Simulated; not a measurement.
# Mn4Y2Pd4K2O6, PBE: a self-consistent calculation at fixed positions

Program: an electronic-structure code (development build), plane waves with its own PAW datasets. The cell is a stack of two films. It was generated, and needn't be a real material.

## Input

Lengths are in Å, energies in eV and positions fractional. Keys for the starting density, mixing and convergence are left out.

```yaml
crystal:
  lattice:
    - [6.08914, -0.023164, 0.114139]
    - [3.064629, -5.177267, 0.059773]
    - [0.226193, -0.006186, 11.236809]
  atoms:
    - { symbol: Mn, position: [0.412026, 0.706843, 0.287503] }
    - { symbol: Mn, position: [0.291716, 0.518962, 0.118825] }
    - { symbol: Mn, position: [0.96215, 0.704295, 0.270929] }
    - { symbol: Mn, position: [0.449352, 0.219585, 0.28223] }
    - { symbol: "Y", position: [0.6219, 0.851601, 0.060322] }
    - { symbol: "Y", position: [0.96084, 0.1855, 0.1702] }
    - { symbol: Pd, position: [0.098777, 0.36172, 0.541893] }
    - { symbol: Pd, position: [0.559482, 0.874081, 0.531258] }
    - { symbol: Pd, position: [0.086746, 0.874235, 0.542931] }
    - { symbol: Pd, position: [0.585416, 0.381863, 0.536682] }
    - { symbol: K, position: [0.595556, 0.373073, 0.841151] }
    - { symbol: K, position: [0.271863, 0.048821, 0.856852] }
    - { symbol: O, position: [0.278392, 0.520637, 0.46078] }
    - { symbol: O, position: [0.799859, 0.540616, 0.449606] }
    - { symbol: O, position: [0.783774, 0.028305, 0.452833] }
    - { symbol: O, position: [0.9416, 0.202016, 0.639048] }
    - { symbol: O, position: [0.426819, 0.718, 0.655674] }
    - { symbol: O, position: [0.44647, 0.18443, 0.643693] }
kpoints:
  mp_grid: { grid: [4, 4, 2], shift: [0.5, 0.0, 0.0] }
magnetization:
  spin_polarized: false
scf:
  occupations: { method: fermi_dirac }
  lower_state_search: "off"
hamiltonian:
  pseudopotentials: { kind: paw }
  xc: pbe
basis:
  ecutwfc: 420
```

## Result

- Free energy: -57645.8413 eV per cell, -3202.5467 eV per atom (its zero depends on the PAW datasets)
- Energy extrapolated to zero smearing: -57645.4136 eV per cell
- Valence electrons: 208
- k-points at the start of the run: 16
- Spin: not polarised

Electrons near each atom are the smooth valence density's integral over a sphere (radii in Å: Mn 1.40, Y 1.40, Pd 1.40, K 1.40, O 0.95). The spheres may overlap, only waves up to 11 Å⁻¹ are summed, and the values aren't ionic charges.

| Atom | Electrons |
|---|---|
| Mn 1 | 14.07 |
| Mn 2 | 14.27 |
| Mn 3 | 14.14 |
| Mn 4 | 14.10 |
| Y 5 | 8.82 |
| Y 6 | 8.71 |
| Pd 7 | 17.77 |
| Pd 8 | 17.53 |
| Pd 9 | 17.62 |
| Pd 10 | 17.72 |
| K 11 | 7.86 |
| K 12 | 7.87 |
| O 13 | 5.73 |
| O 14 | 5.64 |
| O 15 | 5.61 |
| O 16 | 5.61 |
| O 17 | 5.54 |
| O 18 | 5.55 |

Long-wave Fourier components of the smooth valence density, as its integral over the cell times exp(-iG·r), in electrons:

| h k l | d, Å | Re | Im |
|---|---|---|---|
| 0 0 1 | 11.231 | -68.3 | -26.2 |
| 0 0 2 | 5.615 | 25.7 | -34.3 |
| 1 1 0 | 5.261 | 7.16 | 11.0 |
| 1 0 0 | 5.226 | -23.9 | -16.6 |
| 0 1 0 | 5.166 | -10.0 | 1.74 |
| 1 1 1 | 4.828 | 21.9 | 5.53 |
| 1 0 1 | 4.799 | -6.34 | -5.18 |
| 1 1 -1 | 4.703 | -27.4 | -4.99 |
| 0 1 1 | 4.694 | 20.0 | 13.0 |
| 0 1 -1 | 4.691 | -17.4 | -12.8 |
| 1 0 -1 | 4.679 | 3.51 | -2.50 |
| 1 1 2 | 3.906 | -5.23 | -9.18 |
| 1 0 2 | 3.890 | -4.09 | 3.59 |
| 0 1 2 | 3.803 | -2.39 | 2.34 |

This state isn't known to be the ground state.
